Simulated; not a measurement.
# Ba2FeMoO6, r2SCAN with spin-orbit coupling: a self-consistent calculation at fixed positions

Program: an electronic-structure code (development build), plane waves with its own PAW datasets. The cell matches entry 1533033 of the Crystallography Open Database, at 0.990 times its volume per atom.

## Input

Lengths are in Å, energies in eV and positions fractional. Keys for the starting density, mixing and convergence are left out.

```yaml
crystal:
  lattice:
    - [0.0, 4.020716, 4.020716]
    - [4.020716, 0.0, 4.020716]
    - [4.020716, 4.020716, 0.0]
  atoms:
    - { symbol: Ba, position: [0.25, 0.25, 0.25] }
    - { symbol: Ba, position: [0.75, 0.75, 0.75] }
    - { symbol: Fe, position: [0.5, 0.5, 0.5] }
    - { symbol: Mo, position: [0.0, 0.0, 0.0] }
    - { symbol: O, position: [0.7568, 0.2432, 0.2432] }
    - { symbol: O, position: [0.2432, 0.7568, 0.2432] }
    - { symbol: O, position: [0.2432, 0.7568, 0.7568] }
    - { symbol: O, position: [0.7568, 0.2432, 0.7568] }
    - { symbol: O, position: [0.2432, 0.2432, 0.7568] }
    - { symbol: O, position: [0.7568, 0.7568, 0.2432] }
kpoints:
  mp_grid: { grid: [4, 4, 4], shift: [0.0, 0.0, 0.0] }
magnetization:
  noncollinear: true
  spin_orbit: true
scf:
  occupations: { method: methfessel_paxton, width: 0.1071 }
hamiltonian:
  pseudopotentials: { kind: paw_fr }
  xc: r2scan
basis:
  ecutwfc: 500
```

## Result

- Free energy: -24768.7922 eV per cell, -2476.8792 eV per atom (its zero depends on the PAW datasets)
- Energy extrapolated to zero smearing: -24768.7922 eV per cell
- Valence electrons: 86
- k-points at the start of the run: 8
- Spin: spinor wavefunctions, with every site's spin moment under 0.01 μB

Electrons near each atom are the smooth valence density's integral over a sphere (radii in Å: Ba 1.40, Fe 1.40, Mo 1.40, O 0.95). The spheres may overlap, only waves up to 11 Å⁻¹ are summed, and the values aren't ionic charges.

| Atom | Electrons |
|---|---|
| Ba 1 | 7.40 |
| Ba 2 | 7.40 |
| Fe 3 | 15.78 |
| Mo 4 | 13.42 |
| O 5 | 5.73 |
| O 6 | 5.73 |
| O 7 | 5.73 |
| O 8 | 5.73 |
| O 9 | 5.73 |
| O 10 | 5.73 |

Long-wave Fourier components of the smooth valence density, as its integral over the cell times exp(-iG·r), in electrons:

| h k l | d, Å | Re | Im |
|---|---|---|---|
| 0 0 1 | 4.643 | -1.83 | 0.00 |
| 0 1 0 | 4.643 | -1.83 | 0.00 |
| 1 0 0 | 4.643 | -1.83 | 0.00 |
| 1 1 1 | 4.643 | -1.83 | 0.00 |
| 0 1 1 | 4.021 | 22.3 | 0.00 |
| 1 0 1 | 4.021 | 22.3 | 0.00 |
| 1 1 0 | 4.021 | 22.3 | 0.00 |
| 0 1 -1 | 2.843 | 15.5 | 0.00 |
| 1 0 -1 | 2.843 | 15.5 | 0.00 |
| 1 1 2 | 2.843 | 15.5 | 0.00 |
| 1 2 1 | 2.843 | 15.5 | 0.00 |
| 1 -1 0 | 2.843 | 15.5 | 0.00 |
| 2 1 1 | 2.843 | 15.5 | 0.00 |
| 0 1 2 | 2.425 | -4.43 | 0.00 |

A later search on this cell and these settings reached a state 132 meV per atom lower, so the state above isn't the ground state.
